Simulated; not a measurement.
# VF3K, CAM-B3LYP: a self-consistent calculation at fixed positions

Program: an electronic-structure code (development build), plane waves with its own PAW datasets. The cell is strained, with displaced atoms. It was generated, and needn't be a real material.

## Input

Lengths are in Å, energies in eV and positions fractional. Keys for the starting density, mixing and convergence are left out.

```yaml
crystal:
  lattice:
    - [4.070233, 0.008368, 0.013296]
    - [0.008368, 4.083184, -0.013398]
    - [0.013296, -0.013398, 4.027434]
  atoms:
    - { symbol: V, position: [0.497461, 0.488964, 0.469564], spin: 2.0 }
    - { symbol: F, position: [0.505339, 0.527453, 0.046535] }
    - { symbol: F, position: [0.996728, 0.485174, 0.490492] }
    - { symbol: F, position: [0.493374, 0.993866, 0.499078] }
    - { symbol: K, position: [0.989059, 0.993652, 0.02866] }
kpoints:
  mp_grid: { grid: [5, 5, 5], shift: [0, 0, 0] }
magnetization:
  spin_polarized: true
scf:
  occupations: { method: fermi_dirac }
hamiltonian:
  pseudopotentials: { kind: paw }
  xc: cam_b3lyp
basis:
  ecutwfc: 420
```

## Result

- Free energy: -6899.6999 eV per cell, -1379.9400 eV per atom (its zero depends on the PAW datasets)
- Energy extrapolated to zero smearing: -6899.6999 eV per cell
- Valence electrons: 43
- k-points at the start of the run: 63
- Spin: collinear
- Total spin moment of the cell: about 3.0 μB

Electrons near each atom are the smooth valence density's integral over a sphere (radii in Å: V 1.40, F 0.96, K 1.40). The spheres may overlap, only waves up to 11 Å⁻¹ are summed, and the values aren't ionic charges. The spin moments are the program's own, from other spheres that don't overlap.

| Atom | Electrons | Spin moment, μB |
|---|---|---|
| V 1 | 13.10 | 1.90 |
| F 2 | 6.87 | 0.06 |
| F 3 | 6.79 | 0.04 |
| F 4 | 6.78 | 0.04 |
| K 5 | 7.83 | 0.00 |

Long-wave Fourier components of the smooth valence density, as its integral over the cell times exp(-iG·r), in electrons:

| h k l | d, Å | Re | Im |
|---|---|---|---|
| 0 1 0 | 4.083 | -9.72 | 0.30 |
| 1 0 0 | 4.070 | -9.86 | 0.35 |
| 0 0 1 | 4.027 | -10.0 | -5.20 |
| 1 1 0 | 2.889 | 7.52 | -0.94 |
| 0 1 -1 | 2.877 | 7.49 | -0.58 |
| 1 -1 0 | 2.877 | 7.56 | 0.83 |
| 1 0 1 | 2.872 | 7.69 | 2.71 |
| 0 1 1 | 2.858 | 7.74 | 4.45 |
| 1 0 -1 | 2.853 | 7.46 | -1.22 |
| 1 -1 1 | 2.351 | 10.9 | -2.29 |
| 1 1 -1 | 2.347 | 10.8 | 2.84 |
| 1 1 1 | 2.347 | 10.6 | -3.23 |
| 1 -1 -1 | 2.331 | 10.5 | 3.81 |
| 0 2 0 | 2.042 | 21.0 | 0.76 |

This state isn't known to be the ground state. A hybrid can settle in a wrong state on a partly filled d or f shell, so these values are doubtful.
